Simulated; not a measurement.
# BrAl2Ge2, LDA with spin-orbit coupling: a self-consistent calculation at fixed positions

Program: an electronic-structure code (development build), plane waves with its own PAW datasets. The cell is a known structure type with other elements put in, then strained and with its atoms displaced. It was generated, and needn't be a real material.

## Input

Lengths are in Å, energies in eV and positions fractional. Keys for the starting density, mixing and convergence are left out.

```yaml
crystal:
  lattice:
    - [4.286869, -0.015323, -0.03158]
    - [-2.156705, 3.752306, 0.009264]
    - [-0.049636, -0.011844, 6.798013]
  atoms:
    - { symbol: Br, position: [0.909257, 0.046464, 0.051629] }
    - { symbol: Al, position: [0.348251, 0.751254, 0.613476] }
    - { symbol: Al, position: [0.735247, 0.324951, 0.387195] }
    - { symbol: Ge, position: [0.356525, 0.728548, 0.260434] }
    - { symbol: Ge, position: [0.698681, 0.387141, 0.71745] }
kpoints:
  mp_grid: { grid: [5, 5, 3], shift: [0.5, 0.5, 0.5] }
magnetization:
  noncollinear: true
  spin_orbit: true
scf:
  occupations: { method: fermi_dirac }
hamiltonian:
  pseudopotentials: { kind: paw_fr }
  xc: lda
basis:
  ecutwfc: 420
```

## Result

- Free energy: -12149.2806 eV per cell, -2429.8561 eV per atom (its zero depends on the PAW datasets)
- Energy extrapolated to zero smearing: -12149.2221 eV per cell
- Valence electrons: 41
- k-points at the start of the run: 38
- Spin: spinor wavefunctions, with every site's spin moment under 0.01 μB

Electrons near each atom are the smooth valence density's integral over a sphere (radii in Å: Br 1.40, Al 1.40, Ge 1.40). The spheres may overlap, only waves up to 11 Å⁻¹ are summed, and the values aren't ionic charges.

| Atom | Electrons |
|---|---|
| Br 1 | 6.04 |
| Al 2 | 2.21 |
| Al 3 | 2.32 |
| Ge 4 | 13.08 |
| Ge 5 | 13.04 |

Long-wave Fourier components of the smooth valence density, as its integral over the cell times exp(-iG·r), in electrons:

| h k l | d, Å | Re | Im |
|---|---|---|---|
| 0 0 1 | 6.797 | -1.17 | -2.07 |
| 0 1 0 | 3.745 | -6.38 | 2.64 |
| 1 -1 0 | 3.732 | -10.7 | 0.70 |
| 1 0 0 | 3.709 | -7.50 | 4.07 |
| 0 0 2 | 3.399 | -16.7 | -4.82 |
| 1 -1 -1 | 3.287 | -12.6 | 1.14 |
| 0 1 -1 | 3.285 | -10.5 | 6.77 |
| 1 0 -1 | 3.276 | 20.2 | -1.93 |
| 0 1 1 | 3.275 | 20.3 | -7.26 |
| 1 -1 1 | 3.256 | 21.0 | 6.37 |
| 1 0 1 | 3.236 | -12.0 | 2.14 |
| 1 -1 -2 | 2.527 | 12.9 | 2.58 |
| 1 0 -2 | 2.524 | 4.38 | 0.71 |
| 0 1 -2 | 2.521 | 12.1 | -5.11 |

This state isn't known to be the ground state.
